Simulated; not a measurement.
# Sr2F2Bi2S4, a composed functional: a self-consistent calculation at fixed positions

Program: an electronic-structure code (development build), plane waves with its own PAW datasets. The cell is strained, with displaced atoms. It was generated, and needn't be a real material.

## Input

Lengths are in Å, energies in eV and positions fractional. Keys for the starting density, mixing and convergence are left out.

```yaml
crystal:
  lattice:
    - [4.193674, 0.032551, 0.084619]
    - [0.032551, 4.172246, 0.078683]
    - [0.286571, 0.26647, 13.584317]
  atoms:
    - { symbol: Sr, position: [0.24081, 0.224507, 0.118615] }
    - { symbol: Sr, position: [0.774645, 0.801226, 0.894576] }
    - { symbol: F, position: [0.762177, 0.28692, 0.02265] }
    - { symbol: F, position: [0.291353, 0.764034, 0.016452] }
    - { symbol: Bi, position: [0.182744, 0.267603, 0.610695] }
    - { symbol: Bi, position: [0.795249, 0.752284, 0.379275] }
    - { symbol: S, position: [0.283222, 0.315383, 0.411336] }
    - { symbol: S, position: [0.774414, 0.647453, 0.596295] }
    - { symbol: S, position: [0.250514, 0.205627, 0.821092] }
    - { symbol: S, position: [0.764209, 0.733588, 0.218969] }
kpoints:
  mp_grid: { grid: [4, 4, 2], shift: [0.5, 0.5, 0.5] }
magnetization:
  spin_polarized: false
scf:
  occupations: { method: fermi_dirac, width: 0.0239 }
  lower_state_search: "off"
hamiltonian:
  pseudopotentials: { kind: paw }
  xc: { exchange: r2scan, correlation: pbesol }
basis:
  ecutwfc: 500
```

## Result

- Free energy: -37244.4239 eV per cell, -3724.4424 eV per atom (its zero depends on the PAW datasets)
- Energy extrapolated to zero smearing: -37244.4239 eV per cell
- Valence electrons: 88
- k-points at the start of the run: 16
- Spin: not polarised

Electrons near each atom are the smooth valence density's integral over a sphere (radii in Å: Sr 1.40, F 0.96, Bi 1.40, S 1.32). The spheres may overlap, only waves up to 11 Å⁻¹ are summed, and the values aren't ionic charges.

| Atom | Electrons |
|---|---|
| Sr 1 | 7.99 |
| Sr 2 | 7.98 |
| F 3 | 6.75 |
| F 4 | 6.75 |
| Bi 5 | 12.72 |
| Bi 6 | 12.86 |
| S 7 | 5.34 |
| S 8 | 5.46 |
| S 9 | 5.33 |
| S 10 | 5.60 |

Long-wave Fourier components of the smooth valence density, as the integral over the cell of the density times exp(-iG·r), in electrons:

| h k l | d, Å | Re | Im |
|---|---|---|---|
| 0 0 1 | 13.569 | 0.80 | -3.12 |
| 0 0 2 | 6.784 | 14.7 | -1.30 |
| 0 0 3 | 4.523 | 12.2 | -0.22 |
| 1 0 0 | 4.191 | 7.45 | 0.58 |
| 0 1 0 | 4.170 | -2.15 | -0.43 |
| 1 0 1 | 4.051 | 3.09 | 1.08 |
| 0 1 1 | 4.029 | 14.8 | 1.01 |
| 1 0 -1 | 3.959 | -13.1 | -1.95 |
| 0 1 -1 | 3.944 | -3.30 | -0.52 |
| 1 0 2 | 3.632 | -17.8 | -3.03 |
| 0 1 2 | 3.614 | -22.2 | 2.33 |
| 1 0 -2 | 3.502 | 16.6 | 0.36 |
| 0 1 -2 | 3.494 | 17.5 | -5.21 |
| 0 0 4 | 3.392 | -19.0 | -6.58 |

This state isn't known to be the ground state.
